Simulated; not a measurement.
# Tb4Zn3Cd, PBE: a self-consistent calculation at fixed positions

Program: an electronic-structure code (development build), plane waves with its own PAW datasets. The cell is a crystal's, with a point defect. It was generated, and needn't be a real material.

## Input

Lengths are in Å, energies in eV and positions fractional. Keys for the starting density, mixing and convergence are left out.

```yaml
crystal:
  lattice:
    - [7.360703, -0.024893, 0.072389]
    - [-0.024893, 7.351334, -0.054755]
    - [0.036194, -0.027377, 3.649666]
  atoms:
    - { symbol: Tb, position: [0.99096, 0.999696, 0.009263] }
    - { symbol: Tb, position: [0.003586, 0.501329, 0.998694] }
    - { symbol: Tb, position: [0.510422, 0.011154, 0.002843] }
    - { symbol: Tb, position: [0.504023, 0.496874, 0.996468] }
    - { symbol: Zn, position: [0.25126, 0.239533, 0.505113] }
    - { symbol: Cd, position: [0.252723, 0.740324, 0.489471] }
    - { symbol: Zn, position: [0.744532, 0.242914, 0.488247] }
    - { symbol: Zn, position: [0.757817, 0.754662, 0.499299] }
kpoints:
  mp_grid: { grid: [3, 3, 5], shift: [0.0, 0.5, 0.0] }
magnetization:
  spin_polarized: false
scf:
  occupations: { method: fermi_dirac }
  lower_state_search: "off"
hamiltonian:
  pseudopotentials: { kind: paw }
  xc: pbe
basis:
  ecutwfc: 420
```

## Result

- Free energy: -57969.4031 eV per cell, -7246.1754 eV per atom (its zero depends on the PAW datasets)
- Energy extrapolated to zero smearing: -57967.7863 eV per cell
- Valence electrons: 132
- k-points at the start of the run: 23
- Spin: not polarised

Electrons near each atom are the smooth valence density's integral over a sphere (radii in Å: Tb 1.40, Zn 1.40, Cd 1.40). The spheres may overlap, only waves up to 11 Å⁻¹ are summed, and the values aren't ionic charges.

| Atom | Electrons |
|---|---|
| Tb 1 | 16.87 |
| Tb 2 | 16.87 |
| Tb 3 | 16.89 |
| Tb 4 | 16.87 |
| Zn 5 | 11.17 |
| Cd 6 | 18.86 |
| Zn 7 | 11.22 |
| Zn 8 | 11.18 |

Long-wave Fourier components of the smooth valence density, as its integral over the cell times exp(-iG·r), in electrons:

| h k l | d, Å | Re | Im |
|---|---|---|---|
| 1 0 0 | 7.359 | -0.23 | -5.22 |
| 0 1 0 | 7.351 | 0.40 | 5.99 |
| 1 -1 0 | 5.218 | -6.81 | 0.78 |
| 1 1 0 | 5.184 | 6.91 | 5.26 |
| 2 0 0 | 3.680 | 9.88 | -0.56 |
| 0 2 0 | 3.675 | 10.1 | -4.89 |
| 0 0 1 | 3.649 | 9.95 | -2.05 |
| 2 -1 0 | 3.299 | 1.41 | 7.32 |
| 1 -2 0 | 3.297 | 2.86 | 5.67 |
| 1 0 1 | 3.295 | 0.26 | 6.32 |
| 0 1 -1 | 3.288 | -1.02 | -5.11 |
| 2 1 0 | 3.282 | -2.51 | -5.39 |
| 1 2 0 | 3.280 | -2.22 | 7.99 |
| 0 1 1 | 3.249 | 0.18 | -7.59 |

This state isn't known to be the ground state.
